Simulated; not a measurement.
# CaGe3, r2SCAN with spin-orbit coupling: a self-consistent calculation at fixed positions

Program: an electronic-structure code (development build), plane waves with its own PAW datasets. The cell is a known structure type with other elements put in, then strained and with its atoms displaced. It was generated, and needn't be a real material.

## Input

Lengths are in Å, energies in eV and positions fractional. Keys for the starting density, mixing and convergence are left out.

```yaml
crystal:
  lattice:
    - [4.195504, 0.006566, 0.022972]
    - [0.006566, 4.212084, 0.022392]
    - [0.022972, 0.022392, 4.165888]
  atoms:
    - { symbol: Ca, position: [0.067549, 0.068063, 0.898631] }
    - { symbol: Ge, position: [0.062577, 0.509972, 0.427489] }
    - { symbol: Ge, position: [0.515609, 0.963223, 0.551575] }
    - { symbol: Ge, position: [0.501895, 0.500255, 0.052527] }
kpoints:
  mp_grid: { grid: [4, 4, 4], shift: [0.5, 0.5, 0.0] }
magnetization:
  noncollinear: true
  spin_orbit: true
scf:
  occupations: { method: gaussian, width: 0.0877 }
hamiltonian:
  pseudopotentials: { kind: paw_fr }
  xc: r2scan
basis:
  ecutwfc: 500
```

## Result

- Free energy: -14720.7028 eV per cell, -3680.1757 eV per atom (its zero depends on the PAW datasets)
- Energy extrapolated to zero smearing: -14720.7014 eV per cell
- Valence electrons: 52
- k-points at the start of the run: 32
- Spin: spinor wavefunctions, with every site's spin moment under 0.01 μB

Electrons near each atom are the smooth valence density's integral over a sphere (radii in Å: Ca 1.40, Ge 1.40). The spheres may overlap, only waves up to 11 Å⁻¹ are summed, and the values aren't ionic charges.

| Atom | Electrons |
|---|---|
| Ca 1 | 8.87 |
| Ge 2 | 13.08 |
| Ge 3 | 13.00 |
| Ge 4 | 13.04 |

Long-wave Fourier components of the smooth valence density, as its integral over the cell times exp(-iG·r), in electrons:

| h k l | d, Å | Re | Im |
|---|---|---|---|
| 0 1 0 | 4.212 | -5.11 | 0.30 |
| 1 0 0 | 4.195 | -5.60 | -6.06 |
| 0 0 1 | 4.165 | -4.46 | -0.73 |
| 0 1 1 | 2.978 | -4.39 | 8.90 |
| 1 1 0 | 2.977 | -4.93 | -1.39 |
| 1 0 1 | 2.972 | -4.50 | -0.13 |
| 1 -1 0 | 2.968 | -3.02 | 6.16 |
| 0 1 -1 | 2.946 | -6.23 | -17.7 |
| 1 0 -1 | 2.940 | -3.51 | 1.53 |
| 1 1 1 | 2.440 | 29.3 | -5.43 |
| 1 -1 1 | 2.417 | 26.7 | -4.16 |
| 1 -1 -1 | 2.417 | 26.0 | -6.00 |
| 1 1 -1 | 2.405 | 21.0 | -4.78 |
| 0 2 0 | 2.106 | 24.4 | -0.44 |

This state isn't known to be the ground state.
